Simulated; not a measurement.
# Ti4Ca2O7, PBE: a self-consistent calculation at fixed positions

Program: an electronic-structure code (development build), plane waves with its own PAW datasets. The cell is a crystal's, with a point defect. It was generated, and needn't be a real material.

## Input

Lengths are in Å, energies in eV and positions fractional. Keys for the starting density, mixing and convergence are left out.

```yaml
crystal:
  lattice:
    - [-0.001001, -0.011326, 3.014868]
    - [-0.037798, -9.722065, 0.036028]
    - [4.737151, 0.012764, 1.505882]
  atoms:
    - { symbol: Ti, position: [0.88746, 0.921784, 0.283157] }
    - { symbol: Ti, position: [0.122728, 0.044631, 0.75299] }
    - { symbol: Ti, position: [0.866439, 0.553455, 0.264972] }
    - { symbol: Ti, position: [0.104319, 0.444175, 0.727471] }
    - { symbol: Ca, position: [0.624644, 0.736737, 0.756209] }
    - { symbol: Ca, position: [0.354412, 0.277843, 0.250019] }
    - { symbol: O, position: [0.506376, 0.009131, 0.002798] }
    - { symbol: O, position: [0.524865, 0.498722, 0.002438] }
    - { symbol: O, position: [0.956403, 0.742245, 0.100136] }
    - { symbol: O, position: [0.076293, 0.244626, 0.872363] }
    - { symbol: O, position: [0.718303, 0.11788, 0.474837] }
    - { symbol: O, position: [0.240202, 0.897397, 0.522473] }
    - { symbol: O, position: [0.303909, 0.611041, 0.555155] }
kpoints:
  mp_grid: { grid: [6, 2, 4], shift: [0.5, 0.5, 0.5] }
magnetization:
  spin_polarized: false
scf:
  occupations: { method: methfessel_paxton, width: 0.0233 }
  lower_state_search: "off"
hamiltonian:
  pseudopotentials: { kind: paw }
  xc: pbe
total_charge: 2
basis:
  ecutwfc: 420
```

## Result

- Free energy: -17646.5742 eV per cell, -1357.4288 eV per atom (its zero depends on the PAW datasets)
- Energy extrapolated to zero smearing: -17646.5740 eV per cell
- Valence electrons: 108
- k-points at the start of the run: 24
- Spin: not polarised

Electrons near each atom are the smooth valence density's integral over a sphere (radii in Å: Ti 1.40, Ca 1.40, O 0.95). The spheres may overlap, only waves up to 11 Å⁻¹ are summed, and the values aren't ionic charges.

| Atom | Electrons |
|---|---|
| Ti 1 | 11.73 |
| Ti 2 | 11.98 |
| Ti 3 | 11.49 |
| Ti 4 | 11.54 |
| Ca 5 | 8.98 |
| Ca 6 | 8.61 |
| O 7 | 5.72 |
| O 8 | 5.76 |
| O 9 | 5.71 |
| O 10 | 5.62 |
| O 11 | 5.64 |
| O 12 | 5.90 |
| O 13 | 5.83 |

Long-wave Fourier components of the smooth valence density, as its integral over the cell times exp(-iG·r), in electrons:

| h k l | d, Å | Re | Im |
|---|---|---|---|
| 0 1 0 | 9.722 | 1.54 | 5.01 |
| 0 2 0 | 4.861 | 16.0 | -2.56 |
| 0 0 1 | 4.737 | -0.61 | 2.46 |
| 0 1 -1 | 4.272 | -6.79 | -3.40 |
| 0 1 1 | 4.246 | -0.53 | -2.48 |
| 0 2 -1 | 3.406 | -6.83 | 0.29 |
| 0 2 1 | 3.380 | 1.10 | 3.21 |
| 0 3 0 | 3.240 | 0.34 | 4.77 |
| 1 0 0 | 2.873 | 10.7 | -3.92 |
| 1 0 1 | 2.872 | 12.3 | 3.75 |
| 1 1 0 | 2.763 | -8.07 | 1.56 |
| 1 1 1 | 2.758 | 10.1 | -2.10 |
| 1 -1 1 | 2.751 | -9.61 | -6.14 |
| 1 -1 0 | 2.748 | 10.5 | 0.39 |

This state isn't known to be the ground state.
